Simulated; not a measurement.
# IAu, a composed functional: a self-consistent calculation at fixed positions

Program: an electronic-structure code (development build), plane waves with its own PAW datasets. The cell is a known structure type with other elements put in, at an estimated volume. It was generated, and needn't be a real material.

## Input

Lengths are in Å, energies in eV and positions fractional. Keys for the starting density, mixing and convergence are left out.

```yaml
crystal:
  lattice:
    - [4.133449, 0.0, 0.0]
    - [0.0, 4.133449, 0.0]
    - [0.0, 0.0, 4.133449]
  atoms:
    - { symbol: I, position: [0.5, 0.5, 0.5] }
    - { symbol: Au, position: [0.0, 0.0, 0.0] }
kpoints:
  mp_grid: { grid: [3, 3, 3], shift: [0, 0, 0] }
magnetization:
  spin_polarized: false
scf:
  occupations: { method: fermi_dirac, width: 0.0377 }
hamiltonian:
  pseudopotentials: { kind: paw }
  xc:
    exchange: pbe
    correlation: pbe
    exx: { coeff: 0.333, omega: 0.185 }
basis:
  ecutwfc: 420
```

## Result

The hybrid ran on the mesh above. Its free energy and density were then corrected to a 4×4×4 mesh, by adding the change that a PBE run showed between the two meshes.

- Free energy: -20670.8114 eV per cell, -10335.4057 eV per atom (its zero depends on the PAW datasets)
- Valence electrons: 36
- k-points at the start of the run: 4
- Spin: not polarised

Electrons near each atom are the smooth valence density's integral over a sphere (radii in Å: I 1.40, Au 1.40). The spheres may overlap, only waves up to 11 Å⁻¹ are summed, and the values aren't ionic charges.

| Atom | Electrons |
|---|---|
| I 1 | 14.98 |
| Au 2 | 17.44 |

Long-wave Fourier components of the smooth valence density, as its integral over the cell times exp(-iG·r), in electrons:

| h k l | d, Å | Re | Im |
|---|---|---|---|
| 0 0 1 | 4.133 | 1.87 | 0.00 |
| 0 1 0 | 4.133 | 1.87 | 0.00 |
| 1 0 0 | 4.133 | 1.87 | 0.00 |
| 0 1 1 | 2.923 | 21.3 | 0.00 |
| 0 1 -1 | 2.923 | 21.3 | 0.00 |
| 1 0 1 | 2.923 | 21.3 | 0.00 |
| 1 0 -1 | 2.923 | 21.3 | 0.00 |
| 1 1 0 | 2.923 | 21.3 | 0.00 |
| 1 -1 0 | 2.923 | 21.3 | 0.00 |
| 1 1 1 | 2.386 | 1.33 | 0.00 |
| 1 1 -1 | 2.386 | 1.33 | 0.00 |
| 1 -1 1 | 2.386 | 1.33 | 0.00 |
| 1 -1 -1 | 2.386 | 1.33 | 0.00 |
| 0 0 2 | 2.067 | 14.3 | 0.00 |

This state isn't known to be the ground state.
